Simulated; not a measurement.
# HGeGaCa, a composed functional: a self-consistent calculation at fixed positions

Program: an electronic-structure code (development build), plane waves with its own PAW datasets. The cell is a crystal's, with a point defect. It was generated, and needn't be a real material.

## Input

Lengths are in Å, energies in eV and positions fractional. Keys for the starting density, mixing and convergence are left out.

```yaml
crystal:
  lattice:
    - [4.163465, 0.026565, 0.002]
    - [-2.058727, 3.58625, 0.035109]
    - [0.002329, 0.048541, 4.844806]
  atoms:
    - { symbol: H, position: [0.66157, 0.354416, 0.938173] }
    - { symbol: Ge, position: [0.332658, 0.67377, 0.415157] }
    - { symbol: Ga, position: [0.702494, 0.331625, 0.558022] }
    - { symbol: Ca, position: [0.991032, 0.994686, 0.003367] }
kpoints:
  mp_grid: { grid: [5, 5, 4], shift: [0.5, 0.5, 0.0] }
magnetization:
  spin_polarized: false
scf:
  occupations: { method: fermi_dirac }
  lower_state_search: "off"
hamiltonian:
  pseudopotentials: { kind: paw }
  xc: { exchange: { slater: 0.62, rpw86: 0.38 }, correlation: pbe }
basis:
  ecutwfc: 420
```

## Result

- Free energy: -9762.3143 eV per cell, -2440.5786 eV per atom (its zero depends on the PAW datasets)
- Energy extrapolated to zero smearing: -9762.3118 eV per cell
- Valence electrons: 38
- k-points at the start of the run: 51
- Spin: not polarised

Electrons near each atom are the smooth valence density's integral over a sphere (radii in Å: H 0.66, Ge 1.40, Ga 1.40, Ca 1.40). The spheres may overlap, only waves up to 11 Å⁻¹ are summed, and the values aren't ionic charges.

| Atom | Electrons |
|---|---|
| H 1 | 0.62 |
| Ge 2 | 13.06 |
| Ga 3 | 12.21 |
| Ca 4 | 8.44 |

Long-wave Fourier components of the smooth valence density, as the integral over the cell of the density times exp(-iG·r), in electrons:

| h k l | d, Å | Re | Im |
|---|---|---|---|
| 0 0 1 | 4.844 | -12.2 | -1.97 |
| 1 0 0 | 3.624 | -2.29 | 1.22 |
| 0 1 0 | 3.599 | -3.92 | 0.46 |
| 1 -1 0 | 3.584 | -6.52 | 1.20 |
| 0 1 1 | 2.917 | 20.2 | 0.10 |
| 1 0 1 | 2.917 | 4.15 | 1.21 |
| 1 -1 -1 | 2.894 | 8.72 | -1.51 |
| 1 0 -1 | 2.887 | 18.9 | -1.26 |
| 1 -1 1 | 2.868 | 21.7 | -1.04 |
| 0 1 -1 | 2.861 | 5.53 | -0.69 |
| 0 0 2 | 2.422 | 15.0 | 2.24 |
| 1 1 0 | 2.090 | 18.7 | -1.53 |
| 2 -1 0 | 2.082 | 18.1 | -2.39 |
| 1 -2 0 | 2.067 | 18.5 | -0.94 |

This state isn't known to be the ground state.
